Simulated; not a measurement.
# CaMg2Sb2, PBE: a self-consistent calculation at fixed positions

Program: an electronic-structure code (development build), plane waves with its own PAW datasets. The cell matches entry 7221200 of the Crystallography Open Database, at 0.998 times its volume per atom.

## Input

Lengths are in Å, energies in eV and positions fractional. Keys for the starting density, mixing and convergence are left out.

```yaml
crystal:
  lattice:
    - [4.656455, 0.0, 0.0]
    - [-2.328228, 4.03261, 0.0]
    - [0.0, 0.0, 7.574234]
  atoms:
    - { symbol: Ca, position: [0.0, 0.0, 0.0] }
    - { symbol: Mg, position: [0.3333, 0.6667, 0.6315] }
    - { symbol: Mg, position: [0.6667, 0.3333, 0.3685] }
    - { symbol: Sb, position: [0.3333, 0.6667, 0.246] }
    - { symbol: Sb, position: [0.6667, 0.3333, 0.754] }
kpoints:
  mp_grid: { grid: [5, 5, 3], shift: [0.0, 0.0, 0.0] }
magnetization:
  spin_polarized: false
scf:
  occupations: { method: cold, width: 0.0345 }
  lower_state_search: "off"
hamiltonian:
  pseudopotentials: { kind: paw }
  xc: pbe
basis:
  ecutwfc: 420
```

## Result

- Free energy: -18637.0408 eV per cell, -3727.4082 eV per atom (its zero depends on the PAW datasets)
- Energy extrapolated to zero smearing: -18637.0408 eV per cell
- Valence electrons: 60
- k-points at the start of the run: 24
- Spin: not polarised

Electrons near each atom are the smooth valence density's integral over a sphere (radii in Å: Ca 1.40, Mg 1.40, Sb 1.40). The spheres may overlap, only waves up to 11 Å⁻¹ are summed, and the values aren't ionic charges.

| Atom | Electrons |
|---|---|
| Ca 1 | 8.37 |
| Mg 2 | 8.90 |
| Mg 3 | 8.90 |
| Sb 4 | 13.28 |
| Sb 5 | 13.28 |

Long-wave Fourier components of the smooth valence density, as its integral over the cell times exp(-iG·r), in electrons:

| h k l | d, Å | Re | Im |
|---|---|---|---|
| 0 0 1 | 7.574 | -3.02 | 0.00 |
| 0 1 0 | 4.033 | -12.1 | 0.00 |
| 1 0 0 | 4.033 | -12.1 | 0.00 |
| 1 -1 0 | 4.033 | -12.1 | 0.00 |
| 0 0 2 | 3.787 | -15.9 | 0.00 |
| 0 1 1 | 3.559 | 19.2 | 0.00 |
| 0 1 -1 | 3.559 | 3.21 | 0.00 |
| 1 0 1 | 3.559 | 3.21 | 0.00 |
| 1 0 -1 | 3.559 | 19.2 | 0.00 |
| 1 -1 1 | 3.559 | 19.2 | 0.00 |
| 1 -1 -1 | 3.559 | 3.22 | 0.00 |
| 0 1 2 | 2.761 | 26.4 | 0.00 |
| 0 1 -2 | 2.761 | 1.54 | 0.00 |
| 1 0 2 | 2.761 | 1.54 | 0.00 |

This state isn't known to be the ground state.
